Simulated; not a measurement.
# Ba2Ge10, PBE: a self-consistent calculation at fixed positions

Program: an electronic-structure code (development build), plane waves with its own PAW datasets. The cell is disordered. It was generated, and needn't be a real material.

## Input

Lengths are in Å, energies in eV and positions fractional. Keys for the starting density, mixing and convergence are left out.

```yaml
crystal:
  lattice:
    - [6.287146, 0.443265, -0.632752]
    - [1.321554, 6.847709, 0.790443]
    - [-0.065202, -0.032756, 7.379018]
  atoms:
    - { symbol: Ba, position: [0.884063, 0.771717, 0.415866] }
    - { symbol: Ba, position: [0.563718, 0.149937, 0.70473] }
    - { symbol: Ge, position: [0.024338, 0.263087, 0.628465] }
    - { symbol: Ge, position: [0.036608, 0.339964, 0.264446] }
    - { symbol: Ge, position: [0.376209, 0.641843, 0.67873] }
    - { symbol: Ge, position: [0.370764, 0.499521, 0.350878] }
    - { symbol: Ge, position: [0.344535, 0.888946, 0.360464] }
    - { symbol: Ge, position: [0.635751, 0.555827, 0.103237] }
    - { symbol: Ge, position: [0.497386, 0.141378, 0.144576] }
    - { symbol: Ge, position: [0.185555, 0.429845, 0.917147] }
    - { symbol: Ge, position: [0.312669, 0.872764, 0.948137] }
    - { symbol: Ge, position: [0.949208, 0.075793, 0.059002] }
kpoints:
  mp_grid: { grid: [3, 3, 3], shift: [0.0, 0.0, 0.0] }
magnetization:
  spin_polarized: false
scf:
  occupations: { method: fermi_dirac }
  lower_state_search: "off"
hamiltonian:
  pseudopotentials: { kind: paw }
  xc: pbe
basis:
  ecutwfc: 420
```

## Result

- Free energy: -54847.6261 eV per cell, -4570.6355 eV per atom (its zero depends on the PAW datasets)
- Energy extrapolated to zero smearing: -54847.5019 eV per cell
- Valence electrons: 160
- k-points at the start of the run: 14
- Spin: not polarised

Electrons near each atom are the smooth valence density's integral over a sphere (radii in Å: Ba 1.40, Ge 1.40). The spheres may overlap, only waves up to 11 Å⁻¹ are summed, and the values aren't ionic charges.

| Atom | Electrons |
|---|---|
| Ba 1 | 7.41 |
| Ba 2 | 7.42 |
| Ge 3 | 12.69 |
| Ge 4 | 12.83 |
| Ge 5 | 12.78 |
| Ge 6 | 12.85 |
| Ge 7 | 12.81 |
| Ge 8 | 12.69 |
| Ge 9 | 12.74 |
| Ge 10 | 12.64 |
| Ge 11 | 12.73 |
| Ge 12 | 12.73 |

Long-wave Fourier components of the smooth valence density, as its integral over the cell times exp(-iG·r), in electrons:

| h k l | d, Å | Re | Im |
|---|---|---|---|
| 0 0 1 | 7.265 | 13.0 | -20.7 |
| 0 1 0 | 6.742 | -8.61 | -11.8 |
| 1 0 0 | 6.083 | -10.0 | -35.3 |
| 0 1 1 | 5.322 | 5.71 | -8.88 |
| 1 1 0 | 5.240 | 9.23 | -20.0 |
| 1 0 -1 | 5.023 | -9.21 | -0.99 |
| 0 1 -1 | 4.633 | 10.9 | -6.04 |
| 1 0 1 | 4.372 | 4.89 | 7.37 |
| 1 1 -1 | 4.277 | 5.49 | -8.27 |
| 1 1 1 | 4.223 | -2.77 | 3.76 |
| 1 -1 0 | 4.028 | -6.85 | 32.3 |
| 1 -1 -1 | 3.818 | 15.4 | -1.95 |
| 0 0 2 | 3.632 | -2.38 | -6.91 |
| 0 1 2 | 3.400 | -9.70 | 5.95 |

This state isn't known to be the ground state.
